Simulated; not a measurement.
# Pr2Te6, r2SCAN +U: a self-consistent calculation at fixed positions

Program: an electronic-structure code (development build), plane waves with its own PAW datasets. The cell is a known structure type with other elements put in, at an estimated volume. It was generated, and needn't be a real material.

## Input

Lengths are in Å, energies in eV and positions fractional. Keys for the starting density, mixing and convergence are left out.

```yaml
crystal:
  lattice:
    - [5.51202741, 5.51202741, 0.0]
    - [0.0, 5.51202741, 5.51202741]
    - [5.51202741, 0.0, 5.51202741]
  atoms:
    - { symbol: Pr, position: [0.0, 0.0, 0.0], spin: 2.0 }
    - { symbol: Pr, position: [0.5, 0.5, 0.5], spin: -2.0 }
    - { symbol: Te, position: [0.25, 0.75, 0.25] }
    - { symbol: Te, position: [0.75, 0.25, 0.75] }
    - { symbol: Te, position: [0.25, 0.25, 0.75] }
    - { symbol: Te, position: [0.75, 0.75, 0.25] }
    - { symbol: Te, position: [0.25, 0.75, 0.75] }
    - { symbol: Te, position: [0.75, 0.25, 0.25] }
kpoints:
  mp_grid: { grid: [3, 3, 3], shift: [0.0, 0.0, 0.0] }
magnetization:
  spin_polarized: true
scf:
  occupations: { method: gaussian, width: 0.0208 }
hamiltonian:
  pseudopotentials: { kind: paw }
  xc: r2scan
  hubbard:
    projectors: all-electron-ortho-atomic
    sites: [{ species: Pr, l: f, u: 5.4, j: 0.85 }]
basis:
  ecutwfc: 500
```

## Result

- Free energy: -55864.9580 eV per cell, -6983.1197 eV per atom (its zero depends on the PAW datasets)
- Energy extrapolated to zero smearing: -55864.9568 eV per cell
- Valence electrons: 122
- k-points at the start of the run: 14 (the crystal's symmetry wasn't imposed)
- Spin: collinear
- Total spin moment of the cell: about -0.2 μB

Electrons near each atom are the smooth valence density's integral over a sphere (radii in Å: Pr 1.40, Te 1.40). The spheres may overlap, only waves up to 11 Å⁻¹ are summed, and the values aren't ionic charges. The spin moments are the program's own, from other spheres that don't overlap.

| Atom | Electrons | Spin moment, μB |
|---|---|---|
| Pr 1 | 10.87 | 1.95 |
| Pr 2 | 10.87 | -1.97 |
| Te 3 | 14.17 | -0.01 |
| Te 4 | 14.17 | -0.01 |
| Te 5 | 14.17 | -0.03 |
| Te 6 | 14.17 | -0.03 |
| Te 7 | 14.17 | -0.03 |
| Te 8 | 14.17 | -0.03 |

Long-wave Fourier components of the smooth valence density, as its integral over the cell times exp(-iG·r), in electrons:

| h k l | d, Å | Re | Im |
|---|---|---|---|
| 0 1 1 | 5.512 | 46.1 | 0.00 |
| 1 0 1 | 5.512 | 46.1 | 0.00 |
| 1 1 0 | 5.512 | 46.1 | 0.00 |
| 0 1 -1 | 3.898 | -7.45 | 0.00 |
| 1 0 -1 | 3.898 | -7.44 | 0.00 |
| 1 1 2 | 3.898 | -7.46 | 0.00 |
| 1 2 1 | 3.898 | -7.46 | 0.00 |
| 1 -1 0 | 3.898 | -7.45 | 0.00 |
| 2 1 1 | 3.898 | -7.46 | 0.00 |
| 0 0 2 | 3.182 | -46.8 | 0.00 |
| 0 2 0 | 3.182 | -46.9 | 0.00 |
| 2 0 0 | 3.182 | -46.8 | 0.00 |
| 2 2 2 | 3.182 | -46.9 | 0.00 |
| 0 2 2 | 2.756 | 61.9 | 0.00 |

This state isn't known to be the ground state. An open f shell has many self-consistent states, and a run often ends in a higher one.
